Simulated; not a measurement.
# Y4F4S4, a composed functional: a self-consistent calculation at fixed positions

Program: an electronic-structure code (development build), plane waves with its own PAW datasets. The cell is strained, with displaced atoms. It was generated, and needn't be a real material.

## Input

Lengths are in Å, energies in eV and positions fractional. Keys for the starting density, mixing and convergence are left out.

```yaml
crystal:
  lattice:
    - [4.107286, 0.112777, 0.002444]
    - [-1.955975, 3.550942, 0.061131]
    - [0.010042, 0.295884, 16.628519]
  atoms:
    - { symbol: "Y", position: [0.956572, 0.026475, 0.003954] }
    - { symbol: "Y", position: [0.96436, 0.952546, 0.48538] }
    - { symbol: F, position: [0.031093, 0.000764, 0.258678] }
    - { symbol: F, position: [0.969439, 0.974985, 0.752038] }
    - { symbol: "Y", position: [0.372198, 0.707359, 0.245615] }
    - { symbol: "Y", position: [0.647087, 0.361123, 0.755453] }
    - { symbol: F, position: [0.33478, 0.648714, 0.750797] }
    - { symbol: F, position: [0.671264, 0.308162, 0.244105] }
    - { symbol: S, position: [0.348502, 0.674771, 0.080148] }
    - { symbol: S, position: [0.631587, 0.347613, 0.583442] }
    - { symbol: S, position: [0.324094, 0.636056, 0.416159] }
    - { symbol: S, position: [0.7081, 0.389975, 0.908042] }
kpoints:
  mp_grid: { grid: [5, 5, 1], shift: [0.0, 0.0, 0.5] }
magnetization:
  spin_polarized: false
scf:
  occupations: { method: fermi_dirac }
  lower_state_search: "off"
hamiltonian:
  pseudopotentials: { kind: paw }
  xc: { exchange: { b88: 0.57, rpw86: 0.43 }, correlation: pbesol }
basis:
  ecutwfc: 420
```

## Result

- Free energy: -22451.6293 eV per cell, -1870.9691 eV per atom (its zero depends on the PAW datasets)
- Energy extrapolated to zero smearing: -22451.6288 eV per cell
- Valence electrons: 96
- k-points at the start of the run: 13
- Spin: not polarised

Electrons near each atom are the smooth valence density's integral over a sphere (radii in Å: Y 1.40, F 0.96, S 1.32). The spheres may overlap, only waves up to 11 Å⁻¹ are summed, and the values aren't ionic charges.

| Atom | Electrons |
|---|---|
| Y 1 | 8.83 |
| Y 2 | 8.83 |
| F 3 | 6.73 |
| F 4 | 6.74 |
| Y 5 | 8.76 |
| Y 6 | 8.85 |
| F 7 | 6.75 |
| F 8 | 6.74 |
| S 9 | 5.49 |
| S 10 | 5.34 |
| S 11 | 5.50 |
| S 12 | 5.44 |

Long-wave Fourier components of the smooth valence density, as its integral over the cell times exp(-iG·r), in electrons:

| h k l | d, Å | Re | Im |
|---|---|---|---|
| 0 0 1 | 16.621 | 0.54 | -0.79 |
| 0 0 2 | 8.310 | -16.7 | 2.26 |
| 0 0 3 | 5.540 | -1.66 | -2.99 |
| 0 0 4 | 4.155 | 43.4 | 0.03 |
| 1 0 0 | 3.652 | 2.86 | 3.68 |
| 0 1 0 | 3.602 | 3.95 | 2.89 |
| 1 0 1 | 3.580 | -7.05 | 1.25 |
| 1 0 -1 | 3.554 | 7.33 | 1.60 |
| 0 1 1 | 3.546 | 4.63 | -7.02 |
| 0 1 -1 | 3.495 | -4.93 | 3.04 |
| 1 -1 0 | 3.484 | 7.64 | 1.26 |
| 1 -1 -1 | 3.422 | -7.79 | 0.09 |
| 1 -1 1 | 3.398 | 3.97 | 5.99 |
| 1 0 2 | 3.365 | 9.32 | 5.13 |

This state isn't known to be the ground state.
